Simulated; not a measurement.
# K2Cu2Se2, a composed functional: a self-consistent calculation at fixed positions

Program: an electronic-structure code (development build), plane waves with its own PAW datasets. The cell is a known structure type with other elements put in, at an estimated volume. It was generated, and needn't be a real material.

## Input

Lengths are in Å, energies in eV and positions fractional. Keys for the starting density, mixing and convergence are left out.

```yaml
crystal:
  lattice:
    - [2.710062, 4.69396, 0.0]
    - [-2.710062, 4.69396, 0.0]
    - [0.0, 0.0, 8.90155]
  atoms:
    - { symbol: K, position: [0.0, 0.0, 0.0] }
    - { symbol: K, position: [0.0, 0.0, 0.5] }
    - { symbol: Cu, position: [0.6667, 0.6666, 0.25] }
    - { symbol: Cu, position: [0.3334, 0.3333, 0.75] }
    - { symbol: Se, position: [0.3333, 0.3334, 0.25] }
    - { symbol: Se, position: [0.6666, 0.6667, 0.75] }
kpoints:
  mp_grid: { grid: [3, 3, 1], shift: [0, 0, 0] }
magnetization:
  spin_polarized: false
scf:
  occupations: { method: fermi_dirac }
hamiltonian:
  pseudopotentials: { kind: paw }
  xc: { preset: r2scan0, exx: 0.341 }
basis:
  ecutwfc: 500
```

## Result

The hybrid ran on the mesh above. Its free energy and density were then corrected to a 4×4×2 mesh, by adding the change that an r2SCAN run showed between the two meshes.

- Free energy: -27296.8697 eV per cell, -4549.4783 eV per atom (its zero depends on the PAW datasets)
- Valence electrons: 88
- k-points at the start of the run: 4
- Spin: not polarised

Electrons near each atom are the smooth valence density's integral over a sphere (radii in Å: K 1.40, Cu 1.40, Se 1.40). The spheres may overlap, only waves up to 11 Å⁻¹ are summed, and the values aren't ionic charges.

| Atom | Electrons |
|---|---|
| K 1 | 7.77 |
| K 2 | 7.77 |
| Cu 3 | 17.95 |
| Cu 4 | 17.95 |
| Se 5 | 14.88 |
| Se 6 | 14.88 |

Long-wave Fourier components of the smooth valence density, as its integral over the cell times exp(-iG·r), in electrons:

| h k l | d, Å | Re | Im |
|---|---|---|---|
| 0 1 0 | 4.694 | -17.1 | 0.00 |
| 1 0 0 | 4.694 | -17.1 | 0.00 |
| 1 1 0 | 4.694 | -17.1 | 0.00 |
| 0 0 2 | 4.451 | -46.8 | 0.00 |
| 0 1 1 | 4.152 | 5.69 | 0.02 |
| 0 1 -1 | 4.152 | -5.69 | -0.02 |
| 1 0 1 | 4.152 | 5.69 | -0.02 |
| 1 0 -1 | 4.152 | -5.69 | 0.02 |
| 1 1 1 | 4.152 | -5.69 | 0.00 |
| 1 1 -1 | 4.152 | 5.69 | 0.00 |
| 0 1 2 | 3.230 | 37.2 | 0.00 |
| 0 1 -2 | 3.230 | 37.2 | 0.00 |
| 1 0 2 | 3.230 | 37.2 | 0.00 |
| 1 0 -2 | 3.230 | 37.2 | 0.00 |

This state isn't known to be the ground state.
